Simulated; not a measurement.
# F6KVCs2, PBE: a self-consistent calculation at fixed positions

Program: an electronic-structure code (development build), plane waves with its own PAW datasets. The cell matches entry 1534152 of the Crystallography Open Database, at 1.006 times its volume per atom.

## Input

Lengths are in Å, energies in eV and positions fractional. Keys for the starting density, mixing and convergence are left out.

```yaml
crystal:
  lattice:
    - [0.0, 4.532484, 4.532484]
    - [4.532484, 0.0, 4.532484]
    - [4.532484, 4.532484, 0.0]
  atoms:
    - { symbol: F, position: [0.785, 0.215, 0.215] }
    - { symbol: F, position: [0.215, 0.785, 0.215] }
    - { symbol: F, position: [0.215, 0.785, 0.785] }
    - { symbol: F, position: [0.785, 0.215, 0.785] }
    - { symbol: F, position: [0.215, 0.215, 0.785] }
    - { symbol: F, position: [0.785, 0.785, 0.215] }
    - { symbol: K, position: [0.5, 0.5, 0.5] }
    - { symbol: V, position: [0.0, 0.0, 0.0] }
    - { symbol: Cs, position: [0.25, 0.25, 0.25] }
    - { symbol: Cs, position: [0.75, 0.75, 0.75] }
kpoints:
  mp_grid: { grid: [4, 4, 4], shift: [0.0, 0.0, 0.0] }
magnetization:
  spin_polarized: false
scf:
  occupations: { method: fermi_dirac }
  lower_state_search: "off"
hamiltonian:
  pseudopotentials: { kind: paw }
  xc: pbe
basis:
  ecutwfc: 420
```

## Result

- Free energy: -20653.4456 eV per cell, -2065.3446 eV per atom (its zero depends on the PAW datasets)
- Energy extrapolated to zero smearing: -20653.2567 eV per cell
- Valence electrons: 82
- k-points at the start of the run: 8
- Spin: not polarised

Electrons near each atom are the smooth valence density's integral over a sphere (radii in Å: F 0.96, K 1.40, V 1.40, Cs 1.40). The spheres may overlap, only waves up to 11 Å⁻¹ are summed, and the values aren't ionic charges.

| Atom | Electrons |
|---|---|
| F 1 | 6.71 |
| F 2 | 6.71 |
| F 3 | 6.71 |
| F 4 | 6.71 |
| F 5 | 6.71 |
| F 6 | 6.71 |
| K 7 | 7.90 |
| V 8 | 12.94 |
| Cs 9 | 6.70 |
| Cs 10 | 6.70 |

Long-wave Fourier components of the smooth valence density, as its integral over the cell times exp(-iG·r), in electrons:

| h k l | d, Å | Re | Im |
|---|---|---|---|
| 0 0 1 | 5.234 | 12.2 | 0.00 |
| 0 1 0 | 5.234 | 12.2 | 0.00 |
| 1 0 0 | 5.234 | 12.2 | 0.00 |
| 1 1 1 | 5.234 | 12.2 | 0.00 |
| 0 1 1 | 4.532 | 20.2 | 0.00 |
| 1 0 1 | 4.532 | 20.2 | 0.00 |
| 1 1 0 | 4.532 | 20.2 | 0.00 |
| 0 1 -1 | 3.205 | 11.5 | 0.00 |
| 1 0 -1 | 3.205 | 11.5 | 0.00 |
| 1 1 2 | 3.205 | 11.5 | 0.00 |
| 1 -1 0 | 3.205 | 11.5 | 0.00 |
| 1 2 1 | 3.205 | 11.5 | 0.00 |
| 2 1 1 | 3.205 | 11.5 | 0.00 |
| 0 1 2 | 2.733 | 1.20 | 0.00 |

This state isn't known to be the ground state.
